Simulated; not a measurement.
# S2Cl2Gd2, PBE +U: a self-consistent calculation at fixed positions

Program: an electronic-structure code (development build), plane waves with its own PAW datasets. The cell is a known structure type with other elements put in, then strained and with its atoms displaced. It was generated, and needn't be a real material.

## Input

Lengths are in Å, energies in eV and positions fractional. Keys for the starting density, mixing and convergence are left out.

```yaml
crystal:
  lattice:
    - [4.237784, -0.03167, -0.022957]
    - [-0.03167, 4.085338, -0.074119]
    - [-0.041079, -0.132629, 7.484988]
  atoms:
    - { symbol: S, position: [0.273582, 0.240452, 0.62072] }
    - { symbol: S, position: [0.688891, 0.794034, 0.354944] }
    - { symbol: Cl, position: [0.75591, 0.247661, 0.00904] }
    - { symbol: Cl, position: [0.299299, 0.677871, 0.98733] }
    - { symbol: Gd, position: [0.211701, 0.260183, 0.215964], spin: 7, spin_axis: [-0.00549, -0.01772, 0.99983] }
    - { symbol: Gd, position: [0.728051, 0.752543, 0.797891], spin: -7, spin_axis: [-0.00549, -0.01772, 0.99983] }
kpoints:
  mp_grid: { grid: [4, 5, 3], shift: [0.0, 0.5, 0.0] }
magnetization:
  noncollinear: true
  spin_orbit: false
scf:
  occupations: { method: cold, width: 0.0125 }
hamiltonian:
  pseudopotentials: { kind: paw }
  xc: pbe
  hubbard:
    projectors: all-electron-ortho-atomic
    sites: [{ species: Gd, l: f, u_eff: 2.33 }]
basis:
  ecutwfc: 420
```

## Result

- Free energy: -22635.7768 eV per cell, -3772.6295 eV per atom (its zero depends on the PAW datasets)
- Energy extrapolated to zero smearing: -22635.7768 eV per cell
- Valence electrons: 62
- k-points at the start of the run: 60
- Spin: spinor wavefunctions
- Total spin moment of the cell: about (0.0, 0.0, 0.0) μB

Electrons near each atom are the smooth valence density's integral over a sphere (radii in Å: S 1.32, Cl 1.28, Gd 1.40). The spheres may overlap, only waves up to 11 Å⁻¹ are summed, and the values aren't ionic charges. The spin moments are the program's own, under a smooth weight round each atom that overlaps its neighbours', so an atom can show some of a neighbour's spin and they needn't add up to the total.

| Atom | Electrons | Spin moment (x, y, z), μB |
|---|---|---|
| S 1 | 5.19 | 0.00, 0.00, 0.02 |
| S 2 | 5.21 | 0.00, 0.00, -0.02 |
| Cl 3 | 6.53 | 0.00, 0.00, 0.00 |
| Cl 4 | 6.56 | 0.00, 0.00, -0.03 |
| Gd 5 | 15.72 | -0.04, -0.12, 6.68 |
| Gd 6 | 15.78 | 0.04, 0.12, -6.67 |

Eigenvalues of the Hubbard occupation matrices (spin and orbital together):

- Gd 5 4f: 0.01 0.01 0.01 0.01 0.02 0.02 0.02 1.00 1.00 1.00 1.00 1.00 1.00 1.00
- Gd 6 4f: 0.01 0.01 0.01 0.01 0.01 0.02 0.03 1.00 1.00 1.00 1.00 1.00 1.00 1.00

Long-wave Fourier components of the smooth valence density, as its integral over the cell times exp(-iG·r), in electrons:

| h k l | d, Å | Re | Im |
|---|---|---|---|
| 0 0 1 | 7.481 | 13.3 | -0.76 |
| 1 0 0 | 4.237 | -2.16 | 0.24 |
| 0 1 0 | 4.083 | -1.34 | -0.60 |
| 0 0 2 | 3.740 | -13.0 | 1.92 |
| 1 0 -1 | 3.705 | 17.4 | 5.65 |
| 1 0 1 | 3.669 | -17.0 | -2.00 |
| 0 1 -1 | 3.639 | 15.8 | 0.91 |
| 0 1 1 | 3.531 | -20.8 | 1.18 |
| 1 -1 0 | 2.963 | 18.6 | 8.36 |
| 1 1 0 | 2.918 | -18.2 | -2.67 |
| 1 0 -2 | 2.820 | 11.5 | 2.64 |
| 0 1 -2 | 2.809 | 13.9 | -0.82 |
| 1 0 2 | 2.789 | -14.5 | -2.25 |
| 1 -1 1 | 2.772 | -0.58 | 3.17 |

This state isn't known to be the ground state.
